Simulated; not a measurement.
# GeS4SrLi2, HSE06: a self-consistent calculation at fixed positions

Program: an electronic-structure code (development build), plane waves with its own PAW datasets. The cell matches entry 1550651 of the Crystallography Open Database, at 0.974 times its volume per atom.

## Input

Lengths are in Å, energies in eV and positions fractional. Keys for the starting density, mixing and convergence are left out.

```yaml
crystal:
  lattice:
    - [-3.241833, 3.241833, 3.840943]
    - [3.241833, -3.241833, 3.840943]
    - [3.241833, 3.241833, -3.840943]
  atoms:
    - { symbol: Ge, position: [0.5, 0.5, 0.0] }
    - { symbol: S, position: [0.14205, 0.53335, 0.0] }
    - { symbol: S, position: [0.46665, 0.46665, 0.6087] }
    - { symbol: S, position: [0.53335, 0.14205, 0.0] }
    - { symbol: S, position: [0.85795, 0.85795, 0.3913] }
    - { symbol: Sr, position: [0.0, 0.0, 0.0] }
    - { symbol: Li, position: [0.75, 0.25, 0.5] }
    - { symbol: Li, position: [0.25, 0.75, 0.5] }
kpoints:
  mp_grid: { grid: [2, 2, 3], shift: [0, 0, 0] }
magnetization:
  spin_polarized: false
scf:
  occupations: { method: fermi_dirac }
hamiltonian:
  pseudopotentials: { kind: paw }
  xc: hse06
basis:
  ecutwfc: 420
```

## Result

The hybrid ran on the mesh above. Its free energy and density were then corrected to a 4×4×4 mesh, by adding the change that a PBE run showed between the two meshes.

- Free energy: -11873.1191 eV per cell, -1484.1399 eV per atom (its zero depends on the PAW datasets)
- Valence electrons: 54
- k-points at the start of the run: 6
- Spin: not polarised

Electrons near each atom are the smooth valence density's integral over a sphere (radii in Å: Ge 1.40, S 1.32, Sr 1.40, Li 1.40). The spheres may overlap, only waves up to 11 Å⁻¹ are summed, and the values aren't ionic charges.

| Atom | Electrons |
|---|---|
| Ge 1 | 13.53 |
| S 2 | 5.47 |
| S 3 | 5.47 |
| S 4 | 5.47 |
| S 5 | 5.47 |
| Sr 6 | 7.98 |
| Li 7 | 2.88 |
| Li 8 | 2.88 |

Long-wave Fourier components of the smooth valence density, as its integral over the cell times exp(-iG·r), in electrons:

| h k l | d, Å | Re | Im |
|---|---|---|---|
| 1 0 -1 | 4.955 | -7.89 | 0.00 |
| 0 1 0 | 4.955 | -7.89 | 0.00 |
| 0 1 -1 | 4.955 | -7.89 | 0.00 |
| 1 0 0 | 4.955 | -7.89 | 0.00 |
| 0 0 1 | 4.585 | 15.6 | 0.00 |
| 1 -1 0 | 4.585 | 15.6 | 0.00 |
| 1 1 -1 | 3.841 | 5.67 | 0.00 |
| 1 -1 -1 | 3.242 | 9.40 | 0.00 |
| 1 -1 1 | 3.242 | 9.40 | 0.00 |
| 0 2 -1 | 2.944 | 17.2 | -8.28 |
| 1 1 0 | 2.944 | 17.2 | 8.28 |
| 1 1 -2 | 2.944 | 17.2 | 8.28 |
| 2 0 -1 | 2.944 | 17.2 | -8.28 |
| 0 1 1 | 2.713 | -3.74 | -4.59 |

This state isn't known to be the ground state.
